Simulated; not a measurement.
# Mo2Cl6, HSE06: a self-consistent calculation at fixed positions

Program: an electronic-structure code (development build), plane waves with its own PAW datasets. The cell is strained, with displaced atoms. It was generated, and needn't be a real material. It carries a charge of +1 e.

## Input

Lengths are in Å, energies in eV and positions fractional. Keys for the starting density, mixing and convergence are left out.

```yaml
crystal:
  lattice:
    - [2.988915, 4.796219, 0.125887]
    - [2.978148, -4.789488, -0.182673]
    - [4.102158, -0.185046, -6.121633]
  atoms:
    - { symbol: Mo, position: [0.146057, 0.857461, 0.007039] }
    - { symbol: Mo, position: [0.849662, 0.135391, 0.002108] }
    - { symbol: Cl, position: [0.636175, 0.304697, 0.777899] }
    - { symbol: Cl, position: [0.64909, 0.295811, 0.235715] }
    - { symbol: Cl, position: [0.312255, 0.669033, 0.226109] }
    - { symbol: Cl, position: [0.336219, 0.648869, 0.772125] }
    - { symbol: Cl, position: [0.998772, 0.028872, 0.724044] }
    - { symbol: Cl, position: [0.994713, 0.991275, 0.258887] }
kpoints:
  mp_grid: { grid: [2, 3, 2], shift: [0, 0, 0] }
magnetization:
  spin_polarized: false
scf:
  occupations: { method: fermi_dirac }
hamiltonian:
  pseudopotentials: { kind: paw }
  xc: hse06
total_charge: 1
basis:
  ecutwfc: 420
```

## Result

The hybrid ran on the mesh above. Its free energy and density were then corrected to a 4×4×3 mesh, by adding the change that a PBE run showed between the two meshes.

- Free energy: -16409.1127 eV per cell, -2051.1391 eV per atom (its zero depends on the PAW datasets)
- Valence electrons: 69
- k-points at the start of the run: 8
- Spin: not polarised

Electrons near each atom are the smooth valence density's integral over a sphere (radii in Å: Mo 1.40, Cl 1.28). The spheres may overlap, only waves up to 11 Å⁻¹ are summed, and the values aren't ionic charges.

| Atom | Electrons |
|---|---|
| Mo 1 | 12.52 |
| Mo 2 | 12.50 |
| Cl 3 | 6.27 |
| Cl 4 | 6.20 |
| Cl 5 | 6.31 |
| Cl 6 | 6.17 |
| Cl 7 | 6.21 |
| Cl 8 | 6.30 |

Long-wave Fourier components of the smooth valence density, as the integral over the cell of the density times exp(-iG·r), in electrons:

| h k l | d, Å | Re | Im |
|---|---|---|---|
| 0 0 1 | 6.073 | 25.3 | -0.77 |
| 0 1 1 | 4.945 | 13.0 | -0.94 |
| 1 0 1 | 4.875 | 9.94 | -1.52 |
| 1 -1 0 | 4.786 | -5.45 | 1.13 |
| 1 0 0 | 4.446 | 11.3 | -0.79 |
| 0 1 0 | 4.313 | 14.2 | -1.46 |
| 1 -1 -1 | 3.880 | -4.75 | -1.68 |
| 1 -1 1 | 3.648 | -7.60 | 1.62 |
| 0 1 2 | 3.487 | 10.8 | -0.23 |
| 1 0 2 | 3.375 | 9.41 | -1.23 |
| 0 0 2 | 3.037 | -4.90 | -1.17 |
| 1 0 -1 | 2.970 | 7.29 | 0.84 |
| 1 1 1 | 2.929 | 16.7 | 0.38 |
| 0 1 -1 | 2.876 | 6.85 | 1.07 |

This state isn't known to be the ground state.
